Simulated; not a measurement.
# B4Tb2, LDA: a self-consistent calculation at fixed positions

Program: an electronic-structure code (development build), plane waves with its own PAW datasets. The cell matches entry 1510844 of the Crystallography Open Database, at 1.035 times its volume per atom.

## Input

Lengths are in Å, energies in eV and positions fractional. Keys for the starting density, mixing and convergence are left out.

```yaml
crystal:
  lattice:
    - [3.33405742, 0.0, 3.9333442]
    - [-1.66702871, 2.88737889, 0.0]
    - [3.33405742, 0.0, -3.9333442]
  atoms:
    - { symbol: B, position: [0.41665, 0.6667, 0.91665] }
    - { symbol: B, position: [0.91665, 0.6667, 0.41665] }
    - { symbol: B, position: [0.0833, 0.3333, 0.5833] }
    - { symbol: B, position: [0.5833, 0.3333, 0.0833] }
    - { symbol: Tb, position: [0.0, 0.0, 0.0], spin: 6.0 }
    - { symbol: Tb, position: [0.5, 0.0, 0.5], spin: 6.0 }
kpoints:
  mp_grid: { grid: [4, 6, 4], shift: [0.5, 0.0, 0.5] }
magnetization:
  spin_polarized: true
scf:
  occupations: { method: gaussian, width: 0.0168 }
  lower_state_search: "off"
hamiltonian:
  pseudopotentials: { kind: paw }
  xc: lda
basis:
  ecutwfc: 420
```

## Result

- Free energy: -20069.9084 eV per cell, -3344.9847 eV per atom (its zero depends on the PAW datasets)
- Energy extrapolated to zero smearing: -20069.9078 eV per cell
- Valence electrons: 50
- k-points at the start of the run: 32
- Spin: collinear
- Total spin moment of the cell: about 12.2 μB

Electrons near each atom are the smooth valence density's integral over a sphere (radii in Å: B 1.15, Tb 1.40). The spheres may overlap, only waves up to 11 Å⁻¹ are summed, and the values aren't ionic charges. The spin moments are the program's own, from other spheres that don't overlap.

| Atom | Electrons | Spin moment, μB |
|---|---|---|
| B 1 | 2.86 | 0.00 |
| B 2 | 2.86 | 0.00 |
| B 3 | 2.86 | 0.00 |
| B 4 | 2.86 | 0.00 |
| Tb 5 | 16.92 | 6.01 |
| Tb 6 | 16.92 | 6.01 |

Long-wave Fourier components of the smooth valence density, as its integral over the cell times exp(-iG·r), in electrons:

| h k l | d, Å | Re | Im |
|---|---|---|---|
| 1 0 -1 | 3.933 | 19.9 | 0.00 |
| 0 1 0 | 2.887 | 19.6 | 0.00 |
| 1 0 1 | 2.887 | 19.6 | 0.00 |
| 1 -1 1 | 2.887 | 19.6 | 0.00 |
| 1 1 -1 | 2.328 | 19.8 | 0.00 |
| 1 -1 -1 | 2.328 | 19.8 | 0.00 |
| 0 0 2 | 2.328 | 19.8 | 0.00 |
| 0 1 -2 | 2.328 | 19.8 | 0.00 |
| 2 0 0 | 2.328 | 19.8 | 0.00 |
| 2 -1 0 | 2.328 | 19.8 | 0.00 |
| 2 0 -2 | 1.967 | 16.3 | 0.00 |
| 1 1 1 | 1.667 | 11.8 | 0.00 |
| 1 -2 1 | 1.667 | 11.8 | 0.00 |
| 2 -1 2 | 1.667 | 11.8 | 0.00 |

This state isn't known to be the ground state. An open f shell has many self-consistent states, and a run often ends in a higher one.
